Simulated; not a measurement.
# MgGe, PBE: a self-consistent calculation at fixed positions

Program: an electronic-structure code (development build), plane waves with its own PAW datasets. The cell is a known structure type with other elements put in, then strained and with its atoms displaced. It was generated, and needn't be a real material.

## Input

Lengths are in Å, energies in eV and positions fractional. Keys for the starting density, mixing and convergence are left out.

```yaml
crystal:
  lattice:
    - [3.543908, -0.02308, -0.004693]
    - [-0.02308, 3.553873, -0.012051]
    - [-0.004693, -0.012051, 3.567001]
  atoms:
    - { symbol: Mg, position: [0.014765, 0.023549, 0.024606] }
    - { symbol: Ge, position: [0.502155, 0.470482, 0.484947] }
kpoints:
  mp_grid: { grid: [5, 5, 5], shift: [0.5, 0.0, 0.5] }
magnetization:
  spin_polarized: false
scf:
  occupations: { method: fermi_dirac }
  lower_state_search: "off"
hamiltonian:
  pseudopotentials: { kind: paw }
  xc: pbe
basis:
  ecutwfc: 420
```

## Result

- Free energy: -6218.7902 eV per cell, -3109.3951 eV per atom (its zero depends on the PAW datasets)
- Energy extrapolated to zero smearing: -6218.7727 eV per cell
- Valence electrons: 24
- k-points at the start of the run: 63
- Spin: not polarised

Electrons near each atom are the smooth valence density's integral over a sphere (radii in Å: Mg 1.40, Ge 1.40). The spheres may overlap, only waves up to 11 Å⁻¹ are summed, and the values aren't ionic charges.

| Atom | Electrons |
|---|---|
| Mg 1 | 8.81 |
| Ge 2 | 12.68 |

Long-wave Fourier components of the smooth valence density, as its integral over the cell times exp(-iG·r), in electrons:

| h k l | d, Å | Re | Im |
|---|---|---|---|
| 0 0 1 | 3.567 | -3.05 | -2.19 |
| 0 1 0 | 3.554 | -2.88 | -3.08 |
| 1 0 0 | 3.544 | -3.03 | -0.56 |
| 0 1 -1 | 2.526 | 15.1 | 0.82 |
| 1 -1 0 | 2.526 | 14.9 | -1.34 |
| 1 0 -1 | 2.517 | 15.0 | -0.52 |
| 1 0 1 | 2.510 | 14.8 | -0.90 |
| 0 1 1 | 2.509 | 14.4 | 0.42 |
| 1 1 0 | 2.493 | 14.7 | -0.09 |
| 1 -1 1 | 2.064 | -1.56 | 0.19 |
| 1 -1 -1 | 2.058 | -1.37 | 3.37 |
| 1 1 -1 | 2.050 | -1.55 | -1.08 |
| 1 1 1 | 2.037 | -1.72 | -4.18 |
| 0 0 2 | 1.784 | 11.6 | -0.37 |

This state isn't known to be the ground state.
